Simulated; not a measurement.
# OsO2K2Cl4, HSE06: a self-consistent calculation at fixed positions

Program: an electronic-structure code (development build), plane waves with its own PAW datasets. The cell matches entry 1010629 of the Crystallography Open Database, at 1.002 times its volume per atom.

## Input

Lengths are in Å, energies in eV and positions fractional. Keys for the starting density, mixing and convergence are left out.

```yaml
crystal:
  lattice:
    - [-3.496985, 3.496985, 4.377484]
    - [3.496985, -3.496985, 4.377484]
    - [3.496985, 3.496985, -4.377484]
  atoms:
    - { symbol: Os, position: [0.0, 0.0, 0.0] }
    - { symbol: O, position: [0.212, 0.212, 0.0] }
    - { symbol: O, position: [0.788, 0.788, 0.0] }
    - { symbol: K, position: [0.75, 0.25, 0.5] }
    - { symbol: K, position: [0.25, 0.75, 0.5] }
    - { symbol: Cl, position: [0.23, 0.23, 0.46] }
    - { symbol: Cl, position: [0.23, 0.77, 0.0] }
    - { symbol: Cl, position: [0.77, 0.77, 0.54] }
    - { symbol: Cl, position: [0.77, 0.23, 0.0] }
kpoints:
  mp_grid: { grid: [2, 2, 2], shift: [0, 0, 0] }
magnetization:
  spin_polarized: false
scf:
  occupations: { method: fermi_dirac }
hamiltonian:
  pseudopotentials: { kind: paw }
  xc: hse06
basis:
  ecutwfc: 420
```

## Result

The hybrid ran on the mesh above. Its free energy and density were then corrected to a 4×4×4 mesh, by adding the change that a PBE run showed between the two meshes.

- Free energy: -19923.5937 eV per cell, -2213.7326 eV per atom (its zero depends on the PAW datasets)
- Valence electrons: 74
- k-points at the start of the run: 4
- Spin: not polarised

Electrons near each atom are the smooth valence density's integral over a sphere (radii in Å: Os 1.40, O 0.95, K 1.40, Cl 1.28). The spheres may overlap, only waves up to 11 Å⁻¹ are summed, and the values aren't ionic charges.

| Atom | Electrons |
|---|---|
| Os 1 | 15.52 |
| O 2 | 5.56 |
| O 3 | 5.56 |
| K 4 | 7.80 |
| K 5 | 7.80 |
| Cl 6 | 6.35 |
| Cl 7 | 6.35 |
| Cl 8 | 6.35 |
| Cl 9 | 6.35 |

Long-wave Fourier components of the smooth valence density, as its integral over the cell times exp(-iG·r), in electrons:

| h k l | d, Å | Re | Im |
|---|---|---|---|
| 0 1 0 | 5.464 | 18.4 | 0.00 |
| 0 1 -1 | 5.464 | 18.4 | 0.00 |
| 1 0 0 | 5.464 | 18.4 | 0.00 |
| 1 0 -1 | 5.464 | 18.4 | 0.00 |
| 0 0 1 | 4.946 | 9.84 | 0.00 |
| 1 -1 0 | 4.946 | 9.84 | 0.00 |
| 1 1 -1 | 4.378 | 9.79 | 0.00 |
| 1 -1 1 | 3.497 | 14.7 | 0.00 |
| 1 -1 -1 | 3.497 | 14.7 | 0.00 |
| 0 2 -1 | 3.278 | 12.3 | 0.00 |
| 1 1 0 | 3.278 | 12.3 | 0.00 |
| 1 1 -2 | 3.278 | 12.3 | 0.00 |
| 2 0 -1 | 3.278 | 12.3 | 0.00 |
| 0 1 1 | 2.946 | 8.96 | 0.00 |

This state isn't known to be the ground state.
